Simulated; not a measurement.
# LiBr, r2SCAN: a self-consistent calculation at fixed positions

Program: an electronic-structure code (development build), plane waves with its own PAW datasets. The cell is a known structure type with other elements put in, then strained and with its atoms displaced. It was generated, and needn't be a real material.

## Input

Lengths are in Å, energies in eV and positions fractional. Keys for the starting density, mixing and convergence are left out.

```yaml
crystal:
  lattice:
    - [-0.013134, 2.679697, 2.714838]
    - [2.696199, -0.017404, 2.719108]
    - [2.686633, 2.674401, -0.007838]
  atoms:
    - { symbol: Li, position: [0.063877, 0.970672, 0.962094] }
    - { symbol: Br, position: [0.530181, 0.457087, 0.545422] }
kpoints:
  mp_grid: { grid: [6, 6, 6], shift: [0.0, 0.0, 0.0] }
magnetization:
  spin_polarized: false
scf:
  occupations: { method: fermi_dirac }
  lower_state_search: "off"
hamiltonian:
  pseudopotentials: { kind: paw }
  xc: r2scan
basis:
  ecutwfc: 500
```

## Result

- Free energy: -3001.4271 eV per cell, -1500.7136 eV per atom (its zero depends on the PAW datasets)
- Energy extrapolated to zero smearing: -3001.4271 eV per cell
- Valence electrons: 10
- k-points at the start of the run: 112
- Spin: not polarised

Electrons near each atom are the smooth valence density's integral over a sphere (radii in Å: Li 1.40, Br 1.40). The spheres may overlap, only waves up to 11 Å⁻¹ are summed, and the values aren't ionic charges.

| Atom | Electrons |
|---|---|
| Li 1 | 2.64 |
| Br 2 | 6.19 |

Long-wave Fourier components of the smooth valence density, as the integral over the cell of the density times exp(-iG·r), in electrons:

| h k l | d, Å | Re | Im |
|---|---|---|---|
| 0 1 0 | 3.131 | -1.21 | -0.51 |
| 1 0 0 | 3.125 | -1.38 | -0.15 |
| 0 0 1 | 3.116 | -1.19 | 1.35 |
| 1 1 1 | 3.104 | -1.19 | 0.69 |
| 1 1 0 | 2.721 | 4.03 | -0.19 |
| 0 1 1 | 2.698 | 3.87 | 0.68 |
| 1 0 1 | 2.686 | 3.72 | -1.31 |
| 1 0 -1 | 1.917 | 1.73 | -0.82 |
| 0 1 -1 | 1.916 | 1.94 | 0.21 |
| 1 2 1 | 1.915 | 1.98 | 0.33 |
| 1 -1 0 | 1.911 | 1.71 | -1.05 |
| 2 1 1 | 1.907 | 1.85 | -0.75 |
| 1 1 2 | 1.895 | 1.86 | 0.13 |
| 1 2 0 | 1.640 | 1.28 | -0.05 |

This state isn't known to be the ground state.
